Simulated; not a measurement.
# Pt4Tl4Au4, r2SCAN: a self-consistent calculation at fixed positions

Program: an electronic-structure code (development build), plane waves with its own PAW datasets. The cell is a known structure type with other elements put in, at an estimated volume. It was generated, and needn't be a real material.

## Input

Lengths are in Å, energies in eV and positions fractional. Keys for the starting density, mixing and convergence are left out.

```yaml
crystal:
  lattice:
    - [2.185373, 3.785183, 0.0]
    - [-4.370756, 0.0, 0.0]
    - [0.0, 0.0, 15.724626]
  atoms:
    - { symbol: Pt, position: [0.0, 0.0, 0.0] }
    - { symbol: Pt, position: [0.0, 0.0, 0.5] }
    - { symbol: Tl, position: [0.66667, 0.33334, 0.10958] }
    - { symbol: Tl, position: [0.33333, 0.66666, 0.60958] }
    - { symbol: Tl, position: [0.66667, 0.33334, 0.39042] }
    - { symbol: Tl, position: [0.33333, 0.66666, 0.89042] }
    - { symbol: Au, position: [0.66667, 0.33334, 0.65955] }
    - { symbol: Au, position: [0.33333, 0.66666, 0.15955] }
    - { symbol: Au, position: [0.66667, 0.33334, 0.84045] }
    - { symbol: Au, position: [0.33333, 0.66666, 0.34045] }
    - { symbol: Pt, position: [0.0, 0.0, 0.25] }
    - { symbol: Pt, position: [0.0, 0.0, 0.75] }
kpoints:
  mp_grid: { grid: [5, 5, 2], shift: [0.0, 0.0, 0.5] }
magnetization:
  spin_polarized: false
scf:
  occupations: { method: fermi_dirac, width: 0.0445 }
  lower_state_search: "off"
hamiltonian:
  pseudopotentials: { kind: paw }
  xc: r2scan
basis:
  ecutwfc: 500
```

## Result

- Free energy: -148631.2863 eV per cell, -12385.9405 eV per atom (its zero depends on the PAW datasets)
- Energy extrapolated to zero smearing: -148631.2664 eV per cell
- Valence electrons: 200
- k-points at the start of the run: 5
- Spin: not polarised

Electrons near each atom are the smooth valence density's integral over a sphere (radii in Å: Pt 1.40, Tl 1.40, Au 1.40). The spheres may overlap, only waves up to 11 Å⁻¹ are summed, and the values aren't ionic charges.

| Atom | Electrons |
|---|---|
| Pt 1 | 16.72 |
| Pt 2 | 16.72 |
| Tl 3 | 11.39 |
| Tl 4 | 11.39 |
| Tl 5 | 11.39 |
| Tl 6 | 11.39 |
| Au 7 | 17.95 |
| Au 8 | 17.95 |
| Au 9 | 17.95 |
| Au 10 | 17.95 |
| Pt 11 | 16.79 |
| Pt 12 | 16.79 |

Long-wave Fourier components of the smooth valence density, as its integral over the cell times exp(-iG·r), in electrons:

| h k l | d, Å | Re | Im |
|---|---|---|---|
| 0 0 2 | 7.862 | -20.6 | 0.00 |
| 0 0 4 | 3.931 | -15.7 | 0.00 |
| 0 1 0 | 3.785 | 7.36 | 0.00 |
| 1 -1 0 | 3.785 | 7.36 | 0.00 |
| 1 0 0 | 3.785 | 7.36 | 0.00 |
| 0 1 1 | 3.680 | 21.5 | 0.00 |
| 0 1 -1 | 3.680 | -21.5 | 0.00 |
| 1 -1 1 | 3.680 | 21.5 | 0.00 |
| 1 -1 -1 | 3.680 | -21.5 | 0.00 |
| 1 0 1 | 3.680 | -21.5 | 0.00 |
| 1 0 -1 | 3.680 | 21.5 | 0.00 |
| 0 1 2 | 3.410 | 7.90 | 0.00 |
| 0 1 -2 | 3.410 | 7.90 | 0.00 |
| 1 -1 2 | 3.410 | 7.90 | 0.00 |

This state isn't known to be the ground state.
